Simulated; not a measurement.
# Br2Li2Sb2, a composed functional: a self-consistent calculation at fixed positions

Program: an electronic-structure code (development build), plane waves with its own PAW datasets. The cell is a known structure type with other elements put in, at an estimated volume. It was generated, and needn't be a real material.

## Input

Lengths are in Å, energies in eV and positions fractional. Keys for the starting density, mixing and convergence are left out.

```yaml
crystal:
  lattice:
    - [4.736493, 0.0, 0.0]
    - [-2.368247, 4.101924, 0.0]
    - [0.0, 0.0, 7.683974]
  atoms:
    - { symbol: Br, position: [0.3333, 0.6667, 0.0] }
    - { symbol: Br, position: [0.6666, 0.3333, 0.5] }
    - { symbol: Li, position: [0.0, 0.0, 0.159] }
    - { symbol: Li, position: [0.0, 0.0, 0.659] }
    - { symbol: Sb, position: [0.3333, 0.6667, 0.391] }
    - { symbol: Sb, position: [0.6666, 0.3333, 0.891] }
kpoints:
  mp_grid: { grid: [5, 5, 3], shift: [0.0, 0.0, 0.5] }
magnetization:
  spin_polarized: false
scf:
  occupations: { method: gaussian, width: 0.0472 }
  lower_state_search: "off"
hamiltonian:
  pseudopotentials: { kind: paw }
  xc:
    exchange: { pbe: { weight: 1.0, kappa: 0.707, mu: 0.2706 } }
    correlation: { pbe: { weight: 1.0, beta: 0.0417 } }
basis:
  ecutwfc: 420
```

## Result

- Free energy: -19115.4436 eV per cell, -3185.9073 eV per atom (its zero depends on the PAW datasets)
- Energy extrapolated to zero smearing: -19115.4383 eV per cell
- Valence electrons: 50
- k-points at the start of the run: 24
- Spin: not polarised

Electrons near each atom are the smooth valence density's integral over a sphere (radii in Å: Br 1.40, Li 1.40, Sb 1.40). The spheres may overlap, only waves up to 11 Å⁻¹ are summed, and the values aren't ionic charges.

| Atom | Electrons |
|---|---|
| Br 1 | 6.09 |
| Br 2 | 6.09 |
| Li 3 | 2.39 |
| Li 4 | 2.39 |
| Sb 5 | 13.04 |
| Sb 6 | 13.04 |

Long-wave Fourier components of the smooth valence density, as its integral over the cell times exp(-iG·r), in electrons:

| h k l | d, Å | Re | Im |
|---|---|---|---|
| 0 1 0 | 4.102 | -11.1 | 0.00 |
| 1 0 0 | 4.102 | -11.1 | 0.00 |
| 1 -1 0 | 4.102 | -11.1 | 0.00 |
| 0 0 2 | 3.842 | 10.5 | 17.0 |
| 0 1 1 | 3.619 | 11.2 | -7.15 |
| 0 1 -1 | 3.619 | -11.2 | -7.15 |
| 1 -1 1 | 3.619 | 11.2 | -7.14 |
| 1 -1 -1 | 3.619 | -11.1 | -7.16 |
| 1 0 1 | 3.619 | -11.2 | 7.14 |
| 1 0 -1 | 3.619 | 11.1 | 7.16 |
| 0 1 2 | 2.804 | -5.57 | -11.3 |
| 0 1 -2 | 2.804 | -5.57 | 11.3 |
| 1 0 2 | 2.804 | -5.57 | -11.3 |
| 1 0 -2 | 2.804 | -5.58 | 11.3 |

This state isn't known to be the ground state.
